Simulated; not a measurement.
# NaScSe2, r2SCAN: a self-consistent calculation at fixed positions

Program: an electronic-structure code (development build), plane waves with its own PAW datasets. The cell is strained, with displaced atoms. It was generated, and needn't be a real material.

## Input

Lengths are in Å, energies in eV and positions fractional. Keys for the starting density, mixing and convergence are left out.

```yaml
crystal:
  lattice:
    - [1.946722, 3.411299, 0.011061]
    - [-1.955648, 3.416453, 0.015006]
    - [-0.003973, -2.249407, 6.939909]
  atoms:
    - { symbol: Na, position: [0.009264, 0.991698, 0.991819] }
    - { symbol: Sc, position: [0.514134, 0.465209, 0.502094] }
    - { symbol: Se, position: [0.195881, 0.263128, 0.714254] }
    - { symbol: Se, position: [0.734102, 0.787666, 0.280285] }
kpoints:
  mp_grid: { grid: [5, 5, 3], shift: [0.0, 0.0, 0.0] }
magnetization:
  spin_polarized: false
scf:
  occupations: { method: fermi_dirac, width: 0.0774 }
  lower_state_search: "off"
hamiltonian:
  pseudopotentials: { kind: paw }
  xc: r2scan
basis:
  ecutwfc: 500
```

## Result

- Free energy: -14592.6994 eV per cell, -3648.1748 eV per atom (its zero depends on the PAW datasets)
- Energy extrapolated to zero smearing: -14592.6994 eV per cell
- Valence electrons: 52
- k-points at the start of the run: 38
- Spin: not polarised

Electrons near each atom are the smooth valence density's integral over a sphere (radii in Å: Na 1.40, Sc 1.40, Se 1.40). The spheres may overlap, only waves up to 11 Å⁻¹ are summed, and the values aren't ionic charges.

| Atom | Electrons |
|---|---|
| Na 1 | 8.24 |
| Sc 2 | 9.48 |
| Se 3 | 15.20 |
| Se 4 | 15.16 |

Long-wave Fourier components of the smooth valence density, as its integral over the cell times exp(-iG·r), in electrons:

| h k l | d, Å | Re | Im |
|---|---|---|---|
| 0 0 1 | 6.948 | -7.41 | 0.43 |
| 0 0 2 | 3.474 | -7.95 | -0.21 |
| 1 1 -1 | 3.365 | 0.42 | -1.36 |
| 0 1 0 | 3.351 | 2.09 | -1.42 |
| 1 0 0 | 3.341 | 2.91 | 0.81 |
| 1 1 0 | 3.252 | -9.13 | -0.54 |
| 0 1 -1 | 3.220 | -9.12 | 5.57 |
| 1 0 -1 | 3.217 | -8.99 | -5.89 |
| 0 1 1 | 2.850 | 32.4 | -0.99 |
| 1 1 -2 | 2.846 | 33.0 | 0.76 |
| 1 0 1 | 2.841 | 31.8 | 4.05 |
| 1 1 1 | 2.651 | 8.64 | 0.23 |
| 1 0 -2 | 2.625 | 6.36 | 0.45 |
| 0 1 -2 | 2.624 | 7.37 | -2.98 |

This state isn't known to be the ground state.
